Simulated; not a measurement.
# Co4N4Al2, a composed functional: a self-consistent calculation at fixed positions

Program: an electronic-structure code (development build), plane waves with its own PAW datasets. The cell is disordered. It was generated, and needn't be a real material.

## Input

Lengths are in Å, energies in eV and positions fractional. Keys for the starting density, mixing and convergence are left out.

```yaml
crystal:
  lattice:
    - [4.993823, -0.440212, 0.372179]
    - [-0.324836, 5.182421, 1.030936]
    - [-0.14031, -0.05406, 4.762801]
  atoms:
    - { symbol: Co, position: [0.150026, 0.913294, 0.077343] }
    - { symbol: Co, position: [0.638314, 0.821339, 0.034934] }
    - { symbol: Co, position: [0.644621, 0.679871, 0.56232] }
    - { symbol: Co, position: [0.125258, 0.554007, 0.577602] }
    - { symbol: "N", position: [0.513523, 0.279457, 0.5035] }
    - { symbol: "N", position: [0.939232, 0.015665, 0.682197] }
    - { symbol: "N", position: [0.319709, 0.960752, 0.505707] }
    - { symbol: "N", position: [0.247964, 0.535968, 0.018923] }
    - { symbol: Al, position: [0.539302, 0.284446, 0.959888] }
    - { symbol: Al, position: [0.92567, 0.254617, 0.26309] }
kpoints:
  mp_grid: { grid: [4, 4, 4], shift: [0.5, 0.0, 0.5] }
magnetization:
  spin_polarized: false
scf:
  occupations: { method: fermi_dirac }
  lower_state_search: "off"
hamiltonian:
  pseudopotentials: { kind: paw }
  xc: { exchange: r2scan, correlation: pbe }
basis:
  ecutwfc: 500
```

## Result

- Free energy: -23130.5827 eV per cell, -2313.0583 eV per atom (its zero depends on the PAW datasets)
- Energy extrapolated to zero smearing: -23130.3827 eV per cell
- Valence electrons: 94
- k-points at the start of the run: 32
- Spin: not polarised

Electrons near each atom are the smooth valence density's integral over a sphere (radii in Å: Co 1.39, N 1.02, Al 1.40). The spheres may overlap, only waves up to 11 Å⁻¹ are summed, and the values aren't ionic charges.

| Atom | Electrons |
|---|---|
| Co 1 | 16.53 |
| Co 2 | 16.49 |
| Co 3 | 16.50 |
| Co 4 | 16.31 |
| N 5 | 4.58 |
| N 6 | 4.52 |
| N 7 | 4.45 |
| N 8 | 4.66 |
| Al 9 | 2.22 |
| Al 10 | 2.13 |

Long-wave Fourier components of the smooth valence density, as its integral over the cell times exp(-iG·r), in electrons:

| h k l | d, Å | Re | Im |
|---|---|---|---|
| 0 1 0 | 5.149 | 1.89 | 34.2 |
| 1 0 0 | 4.970 | -1.70 | -4.56 |
| 0 0 1 | 4.670 | -3.81 | 4.93 |
| 1 -1 0 | 3.863 | 7.85 | 6.56 |
| 0 1 1 | 3.849 | 23.9 | -5.35 |
| 1 0 1 | 3.533 | -2.96 | -0.60 |
| 1 1 0 | 3.344 | -7.16 | -3.71 |
| 1 0 -1 | 3.287 | 4.50 | -3.76 |
| 0 1 -1 | 3.168 | 24.3 | 16.2 |
| 1 -1 -1 | 3.116 | 11.7 | 0.11 |
| 1 1 1 | 2.975 | 2.80 | -8.49 |
| 1 -1 1 | 2.855 | -3.01 | 1.19 |
| 0 2 0 | 2.574 | 4.83 | 3.67 |
| 1 1 -1 | 2.519 | 10.8 | 0.60 |

This state isn't known to be the ground state.
